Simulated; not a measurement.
# Ti6Hg2, PBE: a self-consistent calculation at fixed positions

Program: an electronic-structure code (development build), plane waves with its own PAW datasets. The cell matches entry 1523041 of the Crystallography Open Database, at 0.983 times its volume per atom.

## Input

Lengths are in Å, energies in eV and positions fractional. Keys for the starting density, mixing and convergence are left out.

```yaml
crystal:
  lattice:
    - [5.15765, 0.0, 0.0]
    - [0.0, 5.15765, 0.0]
    - [0.0, 0.0, 5.15765]
  atoms:
    - { symbol: Ti, position: [0.25, 0.0, 0.5] }
    - { symbol: Ti, position: [0.5, 0.75, 0.0] }
    - { symbol: Ti, position: [0.75, 0.0, 0.5] }
    - { symbol: Ti, position: [0.5, 0.25, 0.0] }
    - { symbol: Ti, position: [0.0, 0.5, 0.75] }
    - { symbol: Ti, position: [0.0, 0.5, 0.25] }
    - { symbol: Hg, position: [0.0, 0.0, 0.0] }
    - { symbol: Hg, position: [0.5, 0.5, 0.5] }
kpoints:
  mp_grid: { grid: [4, 4, 4], shift: [0.5, 0.5, 0.5] }
magnetization:
  spin_polarized: false
scf:
  occupations: { method: fermi_dirac }
  lower_state_search: "off"
hamiltonian:
  pseudopotentials: { kind: paw }
  xc: pbe
basis:
  ecutwfc: 420
```

## Result

- Free energy: -42625.9497 eV per cell, -5328.2437 eV per atom (its zero depends on the PAW datasets)
- Energy extrapolated to zero smearing: -42625.8252 eV per cell
- Valence electrons: 112
- k-points at the start of the run: 4
- Spin: not polarised

Electrons near each atom are the smooth valence density's integral over a sphere (radii in Å: Ti 1.40, Hg 1.40). The spheres may overlap, only waves up to 11 Å⁻¹ are summed, and the values aren't ionic charges.

| Atom | Electrons |
|---|---|
| Ti 1 | 10.95 |
| Ti 2 | 10.95 |
| Ti 3 | 10.95 |
| Ti 4 | 10.95 |
| Ti 5 | 10.95 |
| Ti 6 | 10.95 |
| Hg 7 | 18.94 |
| Hg 8 | 18.94 |

Long-wave Fourier components of the smooth valence density, as its integral over the cell times exp(-iG·r), in electrons:

| h k l | d, Å | Re | Im |
|---|---|---|---|
| 0 1 1 | 3.647 | 11.9 | 0.00 |
| 0 1 -1 | 3.647 | 11.9 | 0.00 |
| 1 0 1 | 3.647 | 11.9 | 0.00 |
| 1 0 -1 | 3.647 | 11.9 | 0.00 |
| 1 1 0 | 3.647 | 11.9 | 0.00 |
| 1 -1 0 | 3.647 | 11.9 | 0.00 |
| 0 0 2 | 2.579 | 34.6 | 0.00 |
| 0 2 0 | 2.579 | 34.6 | 0.00 |
| 2 0 0 | 2.579 | 34.6 | 0.00 |
| 0 1 2 | 2.307 | 22.6 | 0.00 |
| 0 1 -2 | 2.307 | 22.6 | 0.00 |
| 0 2 1 | 2.307 | -22.6 | 0.00 |
| 0 2 -1 | 2.307 | -22.6 | 0.00 |
| 1 0 2 | 2.307 | -22.6 | 0.00 |

This state isn't known to be the ground state.
